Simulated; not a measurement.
# H4I6O2K2, r2SCAN: a self-consistent calculation at fixed positions

Program: an electronic-structure code (development build), plane waves with its own PAW datasets. The cell is a known structure type with other elements put in, at an estimated volume, with no exact symmetry. It was generated, and needn't be a real material.

## Input

Lengths are in Å, energies in eV and positions fractional. Keys for the starting density, mixing and convergence are left out.

```yaml
crystal:
  lattice:
    - [4.50396715, 0.20957133, -0.07317258]
    - [0.4548635, 9.83093524, -0.00568295]
    - [0.17111329, 0.0094304, 8.52949776]
  atoms:
    - { symbol: H, position: [0.387718, 0.787852, 0.37274] }
    - { symbol: H, position: [0.884716, 0.208727, 0.872515] }
    - { symbol: H, position: [0.374293, 0.652174, 0.336499] }
    - { symbol: H, position: [0.876421, 0.351394, 0.838083] }
    - { symbol: I, position: [0.390297, 0.02897, 0.999614] }
    - { symbol: I, position: [0.888173, 0.968749, 0.502677] }
    - { symbol: O, position: [0.397888, 0.732456, 0.297016] }
    - { symbol: O, position: [0.895867, 0.265686, 0.787288] }
    - { symbol: I, position: [0.922981, 0.45605, 0.405309] }
    - { symbol: I, position: [0.424829, 0.547799, 0.906887] }
    - { symbol: K, position: [0.897013, 0.763264, 0.121234] }
    - { symbol: K, position: [0.398508, 0.236075, 0.624908] }
    - { symbol: I, position: [0.166626, 0.240279, 0.201791] }
    - { symbol: I, position: [0.662022, 0.758749, 0.701956] }
kpoints:
  mp_grid: { grid: [4, 2, 2], shift: [0.5, 0.0, 0.0] }
magnetization:
  spin_polarized: false
scf:
  occupations: { method: fermi_dirac }
  lower_state_search: "off"
hamiltonian:
  pseudopotentials: { kind: paw }
  xc: r2scan
basis:
  ecutwfc: 500
```

## Result

- Free energy: -49461.0339 eV per cell, -3532.9310 eV per atom (its zero depends on the PAW datasets)
- Energy extrapolated to zero smearing: -49461.0338 eV per cell
- Valence electrons: 136
- k-points at the start of the run: 8
- Spin: not polarised

Electrons near each atom are the smooth valence density's integral over a sphere (radii in Å: H 0.66, I 1.40, O 0.95, K 1.40). The spheres may overlap, only waves up to 11 Å⁻¹ are summed, and the values aren't ionic charges.

| Atom | Electrons |
|---|---|
| H 1 | 1.44 |
| H 2 | 1.18 |
| H 3 | 1.33 |
| H 4 | 1.11 |
| I 5 | 15.11 |
| I 6 | 15.07 |
| O 7 | 6.23 |
| O 8 | 6.09 |
| I 9 | 15.10 |
| I 10 | 15.07 |
| K 11 | 7.82 |
| K 12 | 7.83 |
| I 13 | 15.03 |
| I 14 | 14.98 |

Long-wave Fourier components of the smooth valence density, as the integral over the cell of the density times exp(-iG·r), in electrons:

| h k l | d, Å | Re | Im |
|---|---|---|---|
| 0 1 0 | 9.799 | 2.17 | 0.62 |
| 0 0 1 | 8.531 | -0.11 | 0.39 |
| 0 1 1 | 6.438 | -9.21 | -0.84 |
| 0 1 -1 | 6.431 | 9.47 | -1.78 |
| 0 2 0 | 4.900 | -4.66 | -0.55 |
| 1 0 0 | 4.490 | -0.61 | 0.18 |
| 0 0 2 | 4.266 | 4.89 | 3.80 |
| 0 2 1 | 4.251 | 3.80 | -19.8 |
| 0 2 -1 | 4.247 | -3.56 | -19.4 |
| 1 1 0 | 4.233 | -21.3 | -15.7 |
| 1 0 1 | 3.979 | -39.1 | -45.1 |
| 1 0 -1 | 3.967 | -7.06 | -2.07 |
| 1 -1 0 | 3.946 | 20.1 | 15.0 |
| 0 1 2 | 3.913 | 14.4 | -23.8 |

This state isn't known to be the ground state.
